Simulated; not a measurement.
# Mg4Ti2, r2SCAN: a self-consistent calculation at fixed positions

Program: an electronic-structure code (development build), plane waves with its own PAW datasets. The cell is a known structure type with other elements put in, at an estimated volume. It was generated, and needn't be a real material.

## Input

Lengths are in Å, energies in eV and positions fractional. Keys for the starting density, mixing and convergence are left out.

```yaml
crystal:
  lattice:
    - [0.0, 4.223795, 0.0]
    - [3.315188, -2.111898, 3.589407]
    - [3.315188, 2.111898, -3.589407]
  atoms:
    - { symbol: Mg, position: [0.337, 0.277, 0.103] }
    - { symbol: Mg, position: [0.337, 0.897, 0.723] }
    - { symbol: Mg, position: [0.663, 0.103, 0.277] }
    - { symbol: Mg, position: [0.663, 0.723, 0.897] }
    - { symbol: Ti, position: [0.953, 0.703, 0.297] }
    - { symbol: Ti, position: [0.047, 0.297, 0.703] }
kpoints:
  mp_grid: { grid: [5, 4, 4], shift: [0.0, 0.0, 0.0] }
magnetization:
  spin_polarized: false
scf:
  occupations: { method: fermi_dirac }
  lower_state_search: "off"
hamiltonian:
  pseudopotentials: { kind: paw }
  xc: r2scan
basis:
  ecutwfc: 500
```

## Result

- Free energy: -12710.0683 eV per cell, -2118.3447 eV per atom (its zero depends on the PAW datasets)
- Energy extrapolated to zero smearing: -12709.9507 eV per cell
- Valence electrons: 64
- k-points at the start of the run: 27
- Spin: not polarised

Electrons near each atom are the smooth valence density's integral over a sphere (radii in Å: Mg 1.40, Ti 1.40). The spheres may overlap, only waves up to 11 Å⁻¹ are summed, and the values aren't ionic charges.

| Atom | Electrons |
|---|---|
| Mg 1 | 9.42 |
| Mg 2 | 9.42 |
| Mg 3 | 9.42 |
| Mg 4 | 9.42 |
| Ti 5 | 10.66 |
| Ti 6 | 10.66 |

Long-wave Fourier components of the smooth valence density, as its integral over the cell times exp(-iG·r), in electrons:

| h k l | d, Å | Re | Im |
|---|---|---|---|
| 0 0 1 | 4.871 | 5.11 | 0.00 |
| 0 1 0 | 4.871 | 5.11 | 0.00 |
| 1 -1 1 | 3.640 | 0.11 | 0.00 |
| 1 0 0 | 3.640 | -0.11 | 0.00 |
| 0 1 -1 | 3.589 | 0.37 | 0.00 |
| 0 1 1 | 3.315 | -6.21 | 0.00 |
| 1 -2 1 | 2.529 | 15.4 | 0.00 |
| 1 -1 2 | 2.529 | 15.4 | 0.00 |
| 1 0 -1 | 2.529 | -15.4 | 0.00 |
| 1 1 0 | 2.529 | -15.4 | 0.00 |
| 1 0 2 | 2.451 | -21.1 | 0.00 |
| 1 1 1 | 2.451 | 21.1 | 0.00 |
| 1 -2 0 | 2.451 | -21.1 | 0.00 |
| 1 -1 -1 | 2.451 | 21.1 | 0.00 |

This state isn't known to be the ground state.
